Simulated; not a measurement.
# P2Se6Fe2, a composed functional +U: a self-consistent calculation at fixed positions

Program: an electronic-structure code (development build), plane waves with its own PAW datasets. The cell is a crystal's, with a point defect. It was generated, and needn't be a real material.

## Input

Lengths are in Å, energies in eV and positions fractional. Keys for the starting density, mixing and convergence are left out.

```yaml
crystal:
  lattice:
    - [6.294742, 0.068206, -0.008521]
    - [-3.088303, 5.446758, 0.0694]
    - [-3.136658, 1.872089, 6.522016]
  atoms:
    - { symbol: P, position: [0.557463, 0.446533, 0.670904] }
    - { symbol: Se, position: [0.831059, 0.165245, 0.493107] }
    - { symbol: Fe, position: [0.165504, 0.830724, 0.498051] }
    - { symbol: Se, position: [0.570851, 0.059293, 0.741937] }
    - { symbol: Fe, position: [0.940643, 0.766841, 0.742967] }
    - { symbol: Se, position: [0.233998, 0.42834, 0.746546] }
    - { symbol: P, position: [0.448101, 0.556888, 0.329509] }
    - { symbol: Se, position: [0.415943, 0.918529, 0.249041] }
    - { symbol: Se, position: [0.083702, 0.265737, 0.236254] }
    - { symbol: Se, position: [0.745996, 0.587916, 0.241932] }
kpoints:
  mp_grid: { grid: [4, 4, 3], shift: [0.5, 0.0, 0.5] }
magnetization:
  spin_polarized: false
scf:
  occupations: { method: gaussian, width: 0.0102 }
  lower_state_search: "off"
hamiltonian:
  pseudopotentials: { kind: paw }
  xc:
    exchange: { pbe: { weight: 1.0, kappa: 0.782, mu: 0.2438 } }
    correlation: { pbe: { weight: 1.0, beta: 0.0832 } }
  hubbard:
    projectors: all-electron-ortho-atomic
    sites: [{ species: Fe, l: d, u_eff: 6.68 }]
basis:
  ecutwfc: 420
```

## Result

- Free energy: -43338.8240 eV per cell, -4333.8824 eV per atom (its zero depends on the PAW datasets)
- Energy extrapolated to zero smearing: -43338.8240 eV per cell
- Valence electrons: 138
- k-points at the start of the run: 24
- Spin: not polarised

Electrons near each atom are the smooth valence density's integral over a sphere (radii in Å: P 1.39, Se 1.40, Fe 1.40). The spheres may overlap, only waves up to 11 Å⁻¹ are summed, and the values aren't ionic charges.

| Atom | Electrons |
|---|---|
| P 1 | 4.85 |
| Se 2 | 14.90 |
| Fe 3 | 15.38 |
| Se 4 | 15.00 |
| Fe 5 | 15.28 |
| Se 6 | 15.00 |
| P 7 | 5.27 |
| Se 8 | 15.12 |
| Se 9 | 15.06 |
| Se 10 | 15.18 |

Eigenvalues of the Hubbard occupation matrices (for one spin):

- Fe 3 3d: 0.12 0.35 0.98 0.98 0.98
- Fe 5 3d: 0.10 0.38 0.97 0.97 0.98

Long-wave Fourier components of the smooth valence density, as its integral over the cell times exp(-iG·r), in electrons:

| h k l | d, Å | Re | Im |
|---|---|---|---|
| 0 0 1 | 6.495 | -32.6 | -0.57 |
| 1 0 0 | 5.314 | 8.99 | -2.68 |
| 0 1 0 | 5.241 | 8.17 | 3.86 |
| 1 -1 -1 | 5.230 | 9.19 | 2.70 |
| 0 1 1 | 4.825 | -12.7 | 0.80 |
| 1 0 -1 | 4.776 | -10.7 | -2.07 |
| 1 -1 0 | 4.699 | -11.6 | 1.71 |
| 1 0 1 | 3.666 | -8.36 | 2.24 |
| 1 -1 -2 | 3.646 | -8.84 | -0.53 |
| 0 1 -1 | 3.597 | -9.44 | -4.01 |
| 0 0 2 | 3.247 | -47.2 | -5.04 |
| 0 1 2 | 3.212 | 11.7 | -1.49 |
| 1 1 0 | 3.189 | -7.90 | 0.91 |
| 1 0 -2 | 3.167 | 10.7 | 2.65 |

This state isn't known to be the ground state.
